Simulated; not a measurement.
# Lu2, PBEsol with spin-orbit coupling: a self-consistent calculation at fixed positions

Program: an electronic-structure code (development build), plane waves with its own PAW datasets. The cell is strained, with displaced atoms. It was generated, and needn't be a real material.

## Input

Lengths are in Å, energies in eV and positions fractional. Keys for the starting density, mixing and convergence are left out.

```yaml
crystal:
  lattice:
    - [1.828083, 3.131605, -0.038205]
    - [-1.840722, 3.138902, -0.040282]
    - [0.003295, -0.071889, 5.71877]
  atoms:
    - { symbol: Lu, position: [0.260017, 0.424889, 0.280999] }
    - { symbol: Lu, position: [0.638786, 0.734468, 0.773156] }
kpoints:
  mp_grid: { grid: [6, 6, 3], shift: [0.0, 0.0, 0.0] }
magnetization:
  noncollinear: true
  spin_orbit: true
scf:
  occupations: { method: gaussian, width: 0.1451 }
hamiltonian:
  pseudopotentials: { kind: paw_fr }
  xc: pbesol
basis:
  ecutwfc: 420
```

## Result

- Free energy: -29256.2218 eV per cell, -14628.1109 eV per atom (its zero depends on the PAW datasets)
- Energy extrapolated to zero smearing: -29256.1973 eV per cell
- Valence electrons: 50
- k-points at the start of the run: 56
- Spin: spinor wavefunctions, with every site's spin moment under 0.01 μB

Electrons near each atom are the smooth valence density's integral over a sphere (radii in Å: Lu 1.40). The spheres may overlap, only waves up to 11 Å⁻¹ are summed, and the values aren't ionic charges.

| Atom | Electrons |
|---|---|
| Lu 1 | 22.74 |
| Lu 2 | 22.74 |

Long-wave Fourier components of the smooth valence density, as its integral over the cell times exp(-iG·r), in electrons:

| h k l | d, Å | Re | Im |
|---|---|---|---|
| 0 0 1 | 5.717 | -1.08 | 0.18 |
| 0 1 0 | 3.172 | -17.4 | 9.53 |
| 1 0 0 | 3.161 | -12.4 | -4.10 |
| 1 1 0 | 3.135 | -19.2 | 3.55 |
| 0 0 2 | 2.859 | -31.3 | 11.1 |
| 0 1 -1 | 2.790 | 26.0 | -8.92 |
| 1 0 -1 | 2.780 | 27.0 | 14.3 |
| 1 1 -1 | 2.778 | -26.6 | 0.34 |
| 0 1 1 | 2.758 | -20.7 | 16.4 |
| 1 0 1 | 2.753 | -29.5 | -4.39 |
| 1 1 1 | 2.720 | 25.5 | -9.39 |
| 1 1 -2 | 2.139 | 15.9 | 2.53 |
| 0 1 -2 | 2.138 | 13.9 | -2.25 |
| 1 0 -2 | 2.133 | 6.96 | 5.38 |

This state isn't known to be the ground state.
